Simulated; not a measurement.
# WKS2, PBE with spin-orbit coupling: a self-consistent calculation at fixed positions

Program: an electronic-structure code (development build), plane waves with its own PAW datasets. The cell is a known structure type with other elements put in, then strained and with its atoms displaced. It was generated, and needn't be a real material.

## Input

Lengths are in Å, energies in eV and positions fractional. Keys for the starting density, mixing and convergence are left out.

```yaml
crystal:
  lattice:
    - [3.936107, 0.009607, -0.027145]
    - [-1.959733, 3.415845, -0.002591]
    - [-2.015394, 1.100956, 7.290524]
  atoms:
    - { symbol: W, position: [0.498953, 0.585491, 0.484618], spin: 1, spin_axis: [-0.26367, 0.14404, 0.9538] }
    - { symbol: K, position: [0.954756, 0.988656, 0.999467] }
    - { symbol: S, position: [0.270254, 0.786373, 0.731925] }
    - { symbol: S, position: [0.737918, 0.231479, 0.286651] }
kpoints:
  mp_grid: { grid: [5, 5, 3], shift: [0.0, 0.0, 0.5] }
magnetization:
  noncollinear: true
  spin_orbit: true
scf:
  occupations: { method: fermi_dirac }
hamiltonian:
  pseudopotentials: { kind: paw_fr }
  xc: pbe
basis:
  ecutwfc: 420
```

## Result

- Free energy: -13751.6864 eV per cell, -3437.9216 eV per atom (its zero depends on the PAW datasets)
- Energy extrapolated to zero smearing: -13751.6656 eV per cell
- Valence electrons: 35
- k-points at the start of the run: 75
- Spin: spinor wavefunctions
- Total spin moment of the cell: about (2.0, -1.3, 1.2) μB

Electrons near each atom are the smooth valence density's integral over a sphere (radii in Å: W 1.40, K 1.40, S 1.32). The spheres may overlap, only waves up to 11 Å⁻¹ are summed, and the values aren't ionic charges. The spin moments are the program's own, under a smooth weight round each atom that overlaps its neighbours', so an atom can show some of a neighbour's spin and they needn't add up to the total.

| Atom | Electrons | Spin moment (x, y, z), μB |
|---|---|---|
| W 1 | 11.90 | 1.21, -0.82, 0.77 |
| K 2 | 7.91 | 0.00, 0.00, 0.00 |
| S 3 | 5.22 | 0.03, -0.02, 0.02 |
| S 4 | 5.32 | 0.03, -0.02, 0.02 |

Long-wave Fourier components of the smooth valence density, as its integral over the cell times exp(-iG·r), in electrons:

| h k l | d, Å | Re | Im |
|---|---|---|---|
| 0 0 1 | 7.282 | -6.16 | -1.00 |
| 0 0 2 | 3.641 | 7.86 | 2.51 |
| 0 1 0 | 3.384 | -0.34 | 4.55 |
| 1 0 0 | 3.369 | -3.46 | 1.51 |
| 1 -1 -1 | 3.368 | -1.24 | -2.30 |
| 1 0 -1 | 3.278 | 7.32 | 0.59 |
| 0 1 1 | 3.256 | 6.58 | -2.32 |
| 1 -1 0 | 3.244 | 6.03 | 5.09 |
| 0 1 -1 | 2.911 | 15.2 | -3.83 |
| 1 -1 -2 | 2.898 | 16.0 | 4.09 |
| 1 0 1 | 2.876 | 16.3 | 1.69 |
| 1 0 -2 | 2.714 | -0.11 | 2.67 |
| 0 1 2 | 2.681 | -0.80 | 2.41 |
| 1 -1 1 | 2.676 | 0.35 | -2.92 |

This state isn't known to be the ground state.
